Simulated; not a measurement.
# Cu2Bi2Ba2, r2SCAN: a self-consistent calculation at fixed positions

Program: an electronic-structure code (development build), plane waves with its own PAW datasets. The cell is a slab in vacuum. It was generated, and needn't be a real material.

## Input

Lengths are in Å, energies in eV and positions fractional. Keys for the starting density, mixing and convergence are left out.

```yaml
crystal:
  lattice:
    - [9.365028, 0.0, 0.0]
    - [-0.00152, -4.713138, 0.0]
    - [0.0, 0.0, 12.580001]
  atoms:
    - { symbol: Cu, position: [0.752449, 0.56154, 0.055407] }
    - { symbol: Cu, position: [0.245243, 0.068003, 0.16558] }
    - { symbol: Bi, position: [0.268409, 0.590271, 0.057675] }
    - { symbol: Bi, position: [0.749453, 0.065446, 0.159734] }
    - { symbol: Ba, position: [0.008116, 0.593965, 0.263477] }
    - { symbol: Ba, position: [0.489619, 0.601001, 0.262751] }
kpoints:
  mp_grid: { grid: [2, 4, 1], shift: [0.5, 0.0, 0.0] }
magnetization:
  spin_polarized: false
scf:
  occupations: { method: fermi_dirac }
  lower_state_search: "off"
hamiltonian:
  pseudopotentials: { kind: paw }
  xc: r2scan
basis:
  ecutwfc: 500
```

## Result

- Free energy: -50012.3599 eV per cell, -8335.3933 eV per atom (its zero depends on the PAW datasets)
- Energy extrapolated to zero smearing: -50012.2871 eV per cell
- Valence electrons: 88
- k-points at the start of the run: 4
- Spin: not polarised

Electrons near each atom are the smooth valence density's integral over a sphere (radii in Å: Cu 1.40, Bi 1.40, Ba 1.40). The spheres may overlap, only waves up to 11 Å⁻¹ are summed, and the values aren't ionic charges.

| Atom | Electrons |
|---|---|
| Cu 1 | 18.19 |
| Cu 2 | 18.31 |
| Bi 3 | 12.88 |
| Bi 4 | 12.95 |
| Ba 5 | 7.32 |
| Ba 6 | 7.34 |

Long-wave Fourier components of the smooth valence density, as the integral over the cell of the density times exp(-iG·r), in electrons:

| h k l | d, Å | Re | Im |
|---|---|---|---|
| 0 0 1 | 12.580 | 47.2 | -58.2 |
| 1 0 0 | 9.365 | -0.83 | -0.91 |
| 1 0 1 | 7.512 | -4.69 | 2.65 |
| 1 0 -1 | 7.512 | 2.78 | 2.56 |
| 0 0 2 | 6.290 | -5.86 | -44.9 |
| 1 0 2 | 5.222 | -1.98 | 8.90 |
| 1 0 -2 | 5.222 | -0.11 | 8.10 |
| 0 1 0 | 4.713 | -9.00 | 7.72 |
| 2 0 0 | 4.683 | -44.1 | 2.15 |
| 0 1 1 | 4.414 | -8.26 | 1.24 |
| 0 1 -1 | 4.414 | -10.4 | 8.88 |
| 2 0 1 | 4.388 | -40.0 | 24.2 |
| 2 0 -1 | 4.388 | -40.6 | -19.7 |
| 1 -1 0 | 4.211 | 3.76 | -9.91 |

This state isn't known to be the ground state.
